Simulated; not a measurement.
# Na2N2Pb, a composed functional: a self-consistent calculation at fixed positions

Program: an electronic-structure code (development build), plane waves with its own PAW datasets. The cell is a known structure type with other elements put in, then strained and with its atoms displaced. It was generated, and needn't be a real material.

## Input

Lengths are in Å, energies in eV and positions fractional. Keys for the starting density, mixing and convergence are left out.

```yaml
crystal:
  lattice:
    - [-0.011578, 3.501636, 0.040117]
    - [3.550675, -0.011578, 0.023897]
    - [1.723013, 1.666907, -6.771822]
  atoms:
    - { symbol: Na, position: [0.325399, 0.362463, 0.32046] }
    - { symbol: Na, position: [0.716184, 0.693033, 0.664651] }
    - { symbol: "N", position: [0.125429, 0.140742, 0.724265] }
    - { symbol: "N", position: [0.844955, 0.877, 0.291334] }
    - { symbol: Pb, position: [0.990813, 0.994496, 0.996909] }
kpoints:
  mp_grid: { grid: [5, 5, 3], shift: [0.0, 0.5, 0.0] }
magnetization:
  spin_polarized: false
scf:
  occupations: { method: fermi_dirac, width: 0.0914 }
  lower_state_search: "off"
hamiltonian:
  pseudopotentials: { kind: paw }
  xc: { exchange: rpbe, correlation: lda }
basis:
  ecutwfc: 420
```

## Result

- Free energy: -15800.6891 eV per cell, -3160.1378 eV per atom (its zero depends on the PAW datasets)
- Energy extrapolated to zero smearing: -15800.6786 eV per cell
- Valence electrons: 42
- k-points at the start of the run: 38
- Spin: not polarised

Electrons near each atom are the smooth valence density's integral over a sphere (radii in Å: Na 1.40, N 1.02, Pb 1.40). The spheres may overlap, only waves up to 11 Å⁻¹ are summed, and the values aren't ionic charges.

| Atom | Electrons |
|---|---|
| Na 1 | 8.37 |
| Na 2 | 8.39 |
| N 3 | 4.87 |
| N 4 | 4.73 |
| Pb 5 | 12.63 |

Long-wave Fourier components of the smooth valence density, as its integral over the cell times exp(-iG·r), in electrons:

| h k l | d, Å | Re | Im |
|---|---|---|---|
| 0 0 1 | 6.802 | 2.17 | -0.06 |
| 0 1 0 | 3.447 | 6.74 | 1.23 |
| 0 1 1 | 3.424 | 5.66 | 0.93 |
| 1 0 0 | 3.409 | 8.66 | 1.55 |
| 0 0 2 | 3.401 | -6.74 | 0.27 |
| 1 0 1 | 3.372 | 3.74 | 1.65 |
| 0 1 -1 | 2.814 | 14.0 | -2.71 |
| 1 0 -1 | 2.803 | 13.8 | -2.83 |
| 0 1 2 | 2.777 | 13.8 | 0.38 |
| 1 0 2 | 2.741 | 13.5 | 0.22 |
| 1 -1 0 | 2.501 | 23.7 | 1.49 |
| 1 1 1 | 2.484 | 23.1 | -2.43 |
| 1 1 0 | 2.353 | -2.46 | 2.74 |
| 1 -1 -1 | 2.353 | -3.25 | -0.25 |

This state isn't known to be the ground state.
